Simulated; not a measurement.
# CoTiF6, r2SCAN +U: a self-consistent calculation at fixed positions

Program: an electronic-structure code (development build), plane waves with its own PAW datasets. The cell is a known structure type with other elements put in, at an estimated volume. It was generated, and needn't be a real material.

## Input

Lengths are in Å, energies in eV and positions fractional. Keys for the starting density, mixing and convergence are left out.

```yaml
crystal:
  lattice:
    - [0.0, 3.9105264, 3.9105264]
    - [3.9105264, 0.0, 3.9105264]
    - [3.9105264, 3.9105264, 0.0]
  atoms:
    - { symbol: Co, position: [0.0, 0.0, 0.0] }
    - { symbol: Ti, position: [0.5, 0.5, 0.5] }
    - { symbol: F, position: [0.748, 0.252, 0.252] }
    - { symbol: F, position: [0.252, 0.748, 0.252] }
    - { symbol: F, position: [0.252, 0.748, 0.748] }
    - { symbol: F, position: [0.748, 0.252, 0.748] }
    - { symbol: F, position: [0.252, 0.252, 0.748] }
    - { symbol: F, position: [0.748, 0.748, 0.252] }
kpoints:
  mp_grid: { grid: [4, 4, 4], shift: [0.0, 0.0, 0.0] }
magnetization:
  spin_polarized: true
scf:
  occupations: { method: fermi_dirac }
hamiltonian:
  pseudopotentials: { kind: paw }
  xc: r2scan
  hubbard:
    projectors: all-electron-ortho-atomic
    sites:
      - { species: Co, l: d, u_eff: 3.72 }
      - { species: Ti, l: d, u_eff: 5.07 }
basis:
  ecutwfc: 500
```

## Result

- Free energy: -12497.6845 eV per cell, -1562.2106 eV per atom (its zero depends on the PAW datasets)
- Energy extrapolated to zero smearing: -12497.6845 eV per cell
- Valence electrons: 71
- k-points at the start of the run: 36 (the crystal's symmetry wasn't imposed)
- Spin: collinear
- Total spin moment of the cell: about 3.0 μB

Electrons near each atom are the smooth valence density's integral over a sphere (radii in Å: Co 1.39, Ti 1.40, F 0.96). The spheres may overlap, only waves up to 11 Å⁻¹ are summed, and the values aren't ionic charges. The spin moments are the program's own, from other spheres that don't overlap.

| Atom | Electrons | Spin moment, μB |
|---|---|---|
| Co 1 | 16.72 | 2.63 |
| Ti 2 | 11.42 | 0.05 |
| F 3 | 6.77 | 0.02 |
| F 4 | 6.77 | 0.02 |
| F 5 | 6.77 | 0.02 |
| F 6 | 6.77 | 0.02 |
| F 7 | 6.77 | 0.02 |
| F 8 | 6.77 | 0.02 |

Long-wave Fourier components of the smooth valence density, as the integral over the cell of the density times exp(-iG·r), in electrons:

| h k l | d, Å | Re | Im |
|---|---|---|---|
| 1 1 1 | 4.516 | 5.03 | 0.00 |
| 0 1 0 | 4.516 | 5.05 | 0.00 |
| 1 0 0 | 4.516 | 5.03 | 0.00 |
| 0 0 1 | 4.516 | 5.03 | 0.00 |
| 0 1 1 | 3.910 | 34.1 | 0.00 |
| 1 0 1 | 3.910 | 34.1 | 0.00 |
| 1 1 0 | 3.910 | 34.1 | 0.00 |
| 0 1 -1 | 2.765 | 7.87 | 0.00 |
| 1 0 -1 | 2.765 | 7.81 | 0.00 |
| 1 1 2 | 2.765 | 7.81 | 0.00 |
| 1 2 1 | 2.765 | 7.87 | 0.00 |
| 1 -1 0 | 2.765 | 7.87 | 0.00 |
| 2 1 1 | 2.765 | 7.81 | 0.00 |
| 1 2 2 | 2.358 | 5.35 | 0.00 |

This state isn't known to be the ground state.
